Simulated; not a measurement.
# Sn2Pt2Y2, a composed functional: a self-consistent calculation at fixed positions

Program: an electronic-structure code (development build), plane waves with its own PAW datasets. The cell is a known structure type with other elements put in, then strained and with its atoms displaced. It was generated, and needn't be a real material.

## Input

Lengths are in Å, energies in eV and positions fractional. Keys for the starting density, mixing and convergence are left out.

```yaml
crystal:
  lattice:
    - [2.300785, 4.006851, -0.006384]
    - [-2.197764, 3.947372, 0.058934]
    - [-0.10825, 0.050282, 7.601059]
  atoms:
    - { symbol: Sn, position: [0.325937, 0.364536, 0.850092] }
    - { symbol: Sn, position: [0.696514, 0.6868, 0.338494] }
    - { symbol: Pt, position: [0.286465, 0.376902, 0.249181] }
    - { symbol: Pt, position: [0.650272, 0.664163, 0.756432] }
    - { symbol: "Y", position: [0.962184, 0.998257, 0.010776] }
    - { symbol: "Y", position: [0.987285, 0.028652, 0.526458] }
kpoints:
  mp_grid: { grid: [5, 5, 3], shift: [0.0, 0.5, 0.5] }
magnetization:
  spin_polarized: false
scf:
  occupations: { method: fermi_dirac, width: 0.0463 }
  lower_state_search: "off"
hamiltonian:
  pseudopotentials: { kind: paw }
  xc: { exchange: { slater: 0.5, rpw86: 0.5 }, correlation: lyp }
basis:
  ecutwfc: 420
```

## Result

- Free energy: -44205.9508 eV per cell, -7367.6585 eV per atom (its zero depends on the PAW datasets)
- Energy extrapolated to zero smearing: -44205.9352 eV per cell
- Valence electrons: 86
- k-points at the start of the run: 38
- Spin: not polarised

Electrons near each atom are the smooth valence density's integral over a sphere (radii in Å: Sn 1.40, Pt 1.40, Y 1.40). The spheres may overlap, only waves up to 11 Å⁻¹ are summed, and the values aren't ionic charges.

| Atom | Electrons |
|---|---|
| Sn 1 | 12.59 |
| Sn 2 | 12.58 |
| Pt 3 | 17.06 |
| Pt 4 | 17.03 |
| Y 5 | 8.96 |
| Y 6 | 8.88 |

Long-wave Fourier components of the smooth valence density, as its integral over the cell times exp(-iG·r), in electrons:

| h k l | d, Å | Re | Im |
|---|---|---|---|
| 0 0 1 | 7.598 | 1.64 | 0.41 |
| 1 1 0 | 3.976 | -9.86 | 2.78 |
| 1 0 0 | 3.959 | -5.31 | 0.52 |
| 0 1 0 | 3.870 | -13.3 | 2.66 |
| 0 0 2 | 3.799 | -20.5 | 15.9 |
| 1 1 1 | 3.543 | 11.4 | 15.4 |
| 1 0 -1 | 3.538 | 6.83 | -3.46 |
| 1 1 -1 | 3.503 | -8.62 | 4.80 |
| 0 1 1 | 3.494 | -7.99 | -5.83 |
| 1 0 1 | 3.484 | -9.26 | -12.8 |
| 0 1 -1 | 3.405 | 4.28 | -8.09 |
| 1 0 -2 | 2.767 | 19.7 | 10.2 |
| 1 1 2 | 2.766 | 20.0 | -8.68 |
| 0 1 2 | 2.755 | 22.2 | -13.5 |

This state isn't known to be the ground state.
